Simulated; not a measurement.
# Cu4S2, a composed functional: a self-consistent calculation at fixed positions

Program: an electronic-structure code (development build), plane waves with its own PAW datasets. The cell is a known structure type with other elements put in, at an estimated volume. It was generated, and needn't be a real material.

## Input

Lengths are in Å, energies in eV and positions fractional. Keys for the starting density, mixing and convergence are left out.

```yaml
crystal:
  lattice:
    - [3.81950862, 0.0, 0.0]
    - [0.0, 6.23853052, 0.0]
    - [-1.27288737, 0.0, 7.20291047]
  atoms:
    - { symbol: Cu, position: [0.5, 0.0, 0.5], spin: 1.0 }
    - { symbol: Cu, position: [0.5, 0.5, 0.5], spin: 1.0 }
    - { symbol: S, position: [0.25, 0.25, 0.25] }
    - { symbol: S, position: [0.75, 0.75, 0.75] }
    - { symbol: Cu, position: [0.875, 0.375, 0.875], spin: 1.0 }
    - { symbol: Cu, position: [0.125, 0.875, 0.125], spin: 1.0 }
kpoints:
  mp_grid: { grid: [3, 2, 2], shift: [0, 0, 0] }
magnetization:
  spin_polarized: true
scf:
  occupations: { method: fermi_dirac, width: 0.0313 }
hamiltonian:
  pseudopotentials: { kind: paw }
  xc:
    exchange: pbe
    correlation: pbe
    exx: { coeff: 0.105, omega: 0.242 }
basis:
  ecutwfc: 420
```

## Result

The hybrid ran on the mesh above. Its free energy and density were then corrected to a 5×3×3 mesh, by adding the change that a PBE run showed between the two meshes.

- Free energy: -28299.0641 eV per cell, -4716.5107 eV per atom (its zero depends on the PAW datasets)
- Valence electrons: 88
- k-points at the start of the run: 8
- Spin: collinear
- Total spin moment of the cell: about 0.3 μB

Electrons near each atom are the smooth valence density's integral over a sphere (radii in Å: Cu 1.40, S 1.32). The spheres may overlap, only waves up to 11 Å⁻¹ are summed, and the values aren't ionic charges. The spin moments are the program's own, from other spheres that don't overlap.

| Atom | Electrons | Spin moment, μB |
|---|---|---|
| Cu 1 | 18.13 | 0.02 |
| Cu 2 | 18.13 | 0.02 |
| S 3 | 5.13 | 0.10 |
| S 4 | 5.13 | 0.10 |
| Cu 5 | 17.92 | 0.01 |
| Cu 6 | 17.92 | 0.01 |

Long-wave Fourier components of the smooth valence density, as the integral over the cell of the density times exp(-iG·r), in electrons:

| h k l | d, Å | Re | Im |
|---|---|---|---|
| 0 0 1 | 7.203 | -10.6 | 0.00 |
| 0 1 1 | 4.716 | 7.89 | -16.9 |
| 0 1 -1 | 4.716 | -7.89 | 16.9 |
| 1 0 0 | 3.761 | -9.34 | 0.00 |
| 0 0 2 | 3.602 | 24.3 | 0.00 |
| 1 0 -1 | 3.601 | 69.0 | 0.00 |
| 1 1 0 | 3.221 | 9.28 | -15.1 |
| 1 -1 0 | 3.221 | -9.28 | -15.1 |
| 0 2 0 | 3.119 | 24.1 | 29.7 |
| 0 1 2 | 3.119 | 20.9 | -20.9 |
| 0 1 -2 | 3.119 | -20.9 | 20.9 |
| 1 0 1 | 3.119 | 24.0 | 0.00 |
| 0 2 1 | 2.862 | -28.4 | 20.2 |
| 0 2 -1 | 2.862 | -28.4 | 20.2 |

This state isn't known to be the ground state. The atoms' spin moments are those before the correction to the finer mesh.
